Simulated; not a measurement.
# S10Sn6, r2SCAN: a self-consistent calculation at fixed positions

Program: an electronic-structure code (development build), plane waves with its own PAW datasets. The cell is a known structure type with other elements put in, then strained and with its atoms displaced. It was generated, and needn't be a real material.

## Input

Lengths are in Å, energies in eV and positions fractional. Keys for the starting density, mixing and convergence are left out.

```yaml
crystal:
  lattice:
    - [8.751455, -0.177569, -0.157767]
    - [-4.529506, 7.533802, -0.085701]
    - [-0.109484, -0.131884, 5.754322]
  atoms:
    - { symbol: S, position: [0.306642, 0.642621, 0.019196] }
    - { symbol: S, position: [0.670859, 0.310632, 0.493129] }
    - { symbol: S, position: [0.696872, 0.328929, 0.969086] }
    - { symbol: S, position: [0.311524, 0.641085, 0.471375] }
    - { symbol: Sn, position: [0.642077, 0.02456, 0.286114] }
    - { symbol: Sn, position: [0.609337, 0.609688, 0.706074] }
    - { symbol: Sn, position: [0.034419, 0.611542, 0.312794] }
    - { symbol: Sn, position: [0.384969, 0.996505, 0.729783] }
    - { symbol: Sn, position: [0.383596, 0.391105, 0.229106] }
    - { symbol: Sn, position: [0.972039, 0.401745, 0.751504] }
    - { symbol: S, position: [0.251822, 0.058381, 0.247947] }
    - { symbol: S, position: [0.202104, 0.19267, 0.725036] }
    - { symbol: S, position: [0.965983, 0.182724, 0.274757] }
    - { symbol: S, position: [0.710273, 0.998592, 0.81006] }
    - { symbol: S, position: [0.729522, 0.799846, 0.228928] }
    - { symbol: S, position: [0.011091, 0.745477, 0.773782] }
kpoints:
  mp_grid: { grid: [3, 3, 3], shift: [0.0, 0.5, 0.0] }
magnetization:
  spin_polarized: false
scf:
  occupations: { method: fermi_dirac, width: 0.0106 }
  lower_state_search: "off"
hamiltonian:
  pseudopotentials: { kind: paw }
  xc: r2scan
basis:
  ecutwfc: 500
```

## Result

- Free energy: -45285.5332 eV per cell, -2830.3458 eV per atom (its zero depends on the PAW datasets)
- Energy extrapolated to zero smearing: -45285.5301 eV per cell
- Valence electrons: 144
- k-points at the start of the run: 14
- Spin: not polarised

Electrons near each atom are the smooth valence density's integral over a sphere (radii in Å: S 1.32, Sn 1.40). The spheres may overlap, only waves up to 11 Å⁻¹ are summed, and the values aren't ionic charges.

| Atom | Electrons |
|---|---|
| S 1 | 5.13 |
| S 2 | 5.22 |
| S 3 | 5.19 |
| S 4 | 5.28 |
| Sn 5 | 12.16 |
| Sn 6 | 11.87 |
| Sn 7 | 12.07 |
| Sn 8 | 11.91 |
| Sn 9 | 11.97 |
| Sn 10 | 12.05 |
| S 11 | 5.10 |
| S 12 | 4.96 |
| S 13 | 5.16 |
| S 14 | 5.11 |
| S 15 | 5.11 |
| S 16 | 5.12 |

Long-wave Fourier components of the smooth valence density, as its integral over the cell times exp(-iG·r), in electrons:

| h k l | d, Å | Re | Im |
|---|---|---|---|
| 1 -1 0 | 7.678 | -17.1 | 3.71 |
| 0 1 0 | 7.434 | -9.49 | -3.38 |
| 1 0 0 | 7.400 | -9.60 | 1.14 |
| 0 0 1 | 5.747 | -8.40 | -0.24 |
| 1 0 -1 | 4.666 | 2.79 | -0.95 |
| 0 1 -1 | 4.652 | 3.92 | -0.57 |
| 1 -1 -1 | 4.623 | -5.35 | 6.59 |
| 1 -1 1 | 4.579 | 12.9 | -2.86 |
| 0 1 1 | 4.449 | -1.24 | -4.07 |
| 1 0 1 | 4.422 | -2.90 | 0.40 |
| 1 -2 0 | 4.392 | -9.27 | 0.38 |
| 2 -1 0 | 4.370 | -28.0 | -5.90 |
| 1 1 0 | 4.235 | -14.0 | 4.37 |
| 2 -2 0 | 3.839 | 21.7 | 2.75 |

This state isn't known to be the ground state.
